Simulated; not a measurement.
# In3Hg3V2N4, a composed functional +U: a self-consistent calculation at fixed positions

Program: an electronic-structure code (development build), plane waves with its own PAW datasets. The cell is a stack of two films. It was generated, and needn't be a real material.

## Input

Lengths are in Å, energies in eV and positions fractional. Keys for the starting density, mixing and convergence are left out.

```yaml
crystal:
  lattice:
    - [3.790685, -0.01042, -0.009034]
    - [-1.688483, -4.03605, 0.020153]
    - [-0.030726, -0.050675, 12.918779]
  atoms:
    - { symbol: In, position: [0.199239, 0.664528, 0.066197] }
    - { symbol: In, position: [0.788029, 0.823707, 0.313112] }
    - { symbol: In, position: [0.360284, 0.974126, 0.563507] }
    - { symbol: Hg, position: [0.48394, 0.237785, 0.18811] }
    - { symbol: Hg, position: [0.065465, 0.400106, 0.435759] }
    - { symbol: Hg, position: [0.649797, 0.557373, 0.686198] }
    - { symbol: V, position: [0.292327, 0.69365, 0.863803] }
    - { symbol: V, position: [0.581619, 0.41043, 0.980572] }
    - { symbol: "N", position: [0.004417, 0.221797, 0.949692] }
    - { symbol: "N", position: [0.824939, 0.416938, 0.776398] }
    - { symbol: "N", position: [0.878098, 0.89197, 0.895124] }
    - { symbol: "N", position: [0.484432, 0.26866, 0.832797] }
kpoints:
  mp_grid: { grid: [5, 5, 2], shift: [0.5, 0.5, 0.0] }
magnetization:
  spin_polarized: false
scf:
  occupations: { method: fermi_dirac }
  lower_state_search: "off"
hamiltonian:
  pseudopotentials: { kind: paw }
  xc:
    exchange: { pbe: { weight: 1.0, kappa: 1.173, mu: 0.1297 } }
    correlation: pbesol
  hubbard:
    projectors: all-electron-ortho-atomic
    sites: [{ species: V, l: d, u_eff: 6.42 }]
basis:
  ecutwfc: 420
```

## Result

- Free energy: -64916.9210 eV per cell, -5409.7434 eV per atom (its zero depends on the PAW datasets)
- Energy extrapolated to zero smearing: -64916.8321 eV per cell
- Valence electrons: 145
- k-points at the start of the run: 26
- Spin: not polarised

Electrons near each atom are the smooth valence density's integral over a sphere (radii in Å: In 1.40, Hg 1.40, V 1.40, N 1.02). The spheres may overlap, only waves up to 11 Å⁻¹ are summed, and the values aren't ionic charges.

| Atom | Electrons |
|---|---|
| In 1 | 11.83 |
| In 2 | 11.44 |
| In 3 | 11.44 |
| Hg 4 | 18.69 |
| Hg 5 | 18.64 |
| Hg 6 | 19.73 |
| V 7 | 12.56 |
| V 8 | 12.93 |
| N 9 | 4.99 |
| N 10 | 5.94 |
| N 11 | 4.94 |
| N 12 | 5.16 |

Eigenvalues of the Hubbard occupation matrices (for one spin):

- V 7 3d: 0.11 0.23 0.26 0.35 0.83
- V 8 3d: 0.09 0.18 0.27 0.62 0.75

Long-wave Fourier components of the smooth valence density, as its integral over the cell times exp(-iG·r), in electrons:

| h k l | d, Å | Re | Im |
|---|---|---|---|
| 0 0 1 | 12.918 | 9.55 | 5.14 |
| 0 0 2 | 6.459 | 2.65 | 5.98 |
| 0 0 3 | 4.306 | -1.11 | 1.91 |
| 0 1 0 | 4.041 | -28.7 | -4.27 |
| 0 1 1 | 3.865 | -18.4 | -12.7 |
| 0 1 -1 | 3.848 | 7.65 | 12.4 |
| 1 0 0 | 3.501 | -16.0 | -1.09 |
| 0 1 2 | 3.438 | -4.99 | -6.21 |
| 0 1 -2 | 3.413 | 0.81 | -0.31 |
| 1 0 -1 | 3.380 | -7.27 | 2.76 |
| 1 0 1 | 3.378 | -17.5 | -9.32 |
| 1 -1 0 | 3.359 | -2.36 | -15.3 |
| 1 -1 -1 | 3.257 | -3.68 | -11.2 |
| 1 -1 1 | 3.245 | 4.14 | -8.37 |

This state isn't known to be the ground state.
